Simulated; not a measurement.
# Zr3Cd2, PBE: a self-consistent calculation at fixed positions

Program: an electronic-structure code (development build), plane waves with its own PAW datasets. The cell matches entry 2106134 of the Crystallography Open Database, at 1.037 times its volume per atom.

## Input

Lengths are in Å, energies in eV and positions fractional. Keys for the starting density, mixing and convergence are left out.

```yaml
crystal:
  lattice:
    - [7.95475179, 0.0, 0.0]
    - [0.0, 6.59859817, 0.0]
    - [0.0, 0.0, 5.36389115]
  atoms:
    - { symbol: Zr, position: [0.5, 0.0, 0.0] }
    - { symbol: Cd, position: [0.5, 0.5, 0.5] }
    - { symbol: Zr, position: [0.0, 0.0, 0.5] }
    - { symbol: Cd, position: [0.5, 0.0, 0.5] }
    - { symbol: Zr, position: [0.0, 0.0, 0.0] }
kpoints:
  mp_grid: { grid: [3, 3, 4], shift: [0.0, 0.0, 0.5] }
magnetization:
  spin_polarized: true
scf:
  occupations: { method: cold, width: 0.0324 }
hamiltonian:
  pseudopotentials: { kind: paw }
  xc: pbe
basis:
  ecutwfc: 420
```

## Result

- Free energy: -29049.9148 eV per cell, -5809.9830 eV per atom (its zero depends on the PAW datasets)
- Energy extrapolated to zero smearing: -29049.9149 eV per cell
- Valence electrons: 76
- k-points at the start of the run: 8
- Spin: collinear
- Total spin moment of the cell: about 3.2 μB

Electrons near each atom are the smooth valence density's integral over a sphere (radii in Å: Zr 1.40, Cd 1.40). The spheres may overlap, only waves up to 11 Å⁻¹ are summed, and the values aren't ionic charges. The spin moments are the program's own, from other spheres that don't overlap.

| Atom | Electrons | Spin moment, μB |
|---|---|---|
| Zr 1 | 9.85 | 0.84 |
| Cd 2 | 18.52 | -0.02 |
| Zr 3 | 10.03 | 0.26 |
| Cd 4 | 18.83 | 0.03 |
| Zr 5 | 10.03 | 0.31 |

Long-wave Fourier components of the smooth valence density, as its integral over the cell times exp(-iG·r), in electrons:

| h k l | d, Å | Re | Im |
|---|---|---|---|
| 1 0 0 | 7.955 | -26.8 | 0.00 |
| 0 1 0 | 6.599 | 30.3 | 0.00 |
| 0 0 1 | 5.364 | -25.6 | 0.00 |
| 1 1 0 | 5.079 | 9.08 | 0.00 |
| 1 -1 0 | 5.079 | 9.08 | 0.00 |
| 1 0 1 | 4.447 | 24.7 | 0.00 |
| 1 0 -1 | 4.447 | 24.7 | 0.00 |
| 0 1 1 | 4.162 | 7.83 | 0.00 |
| 0 1 -1 | 4.162 | 7.83 | 0.00 |
| 2 0 0 | 3.977 | 54.2 | 0.00 |
| 1 1 1 | 3.688 | -7.10 | 0.00 |
| 1 1 -1 | 3.688 | -7.10 | 0.00 |
| 1 -1 1 | 3.688 | -7.10 | 0.00 |
| 1 -1 -1 | 3.688 | -7.10 | 0.00 |

This state isn't known to be the ground state.
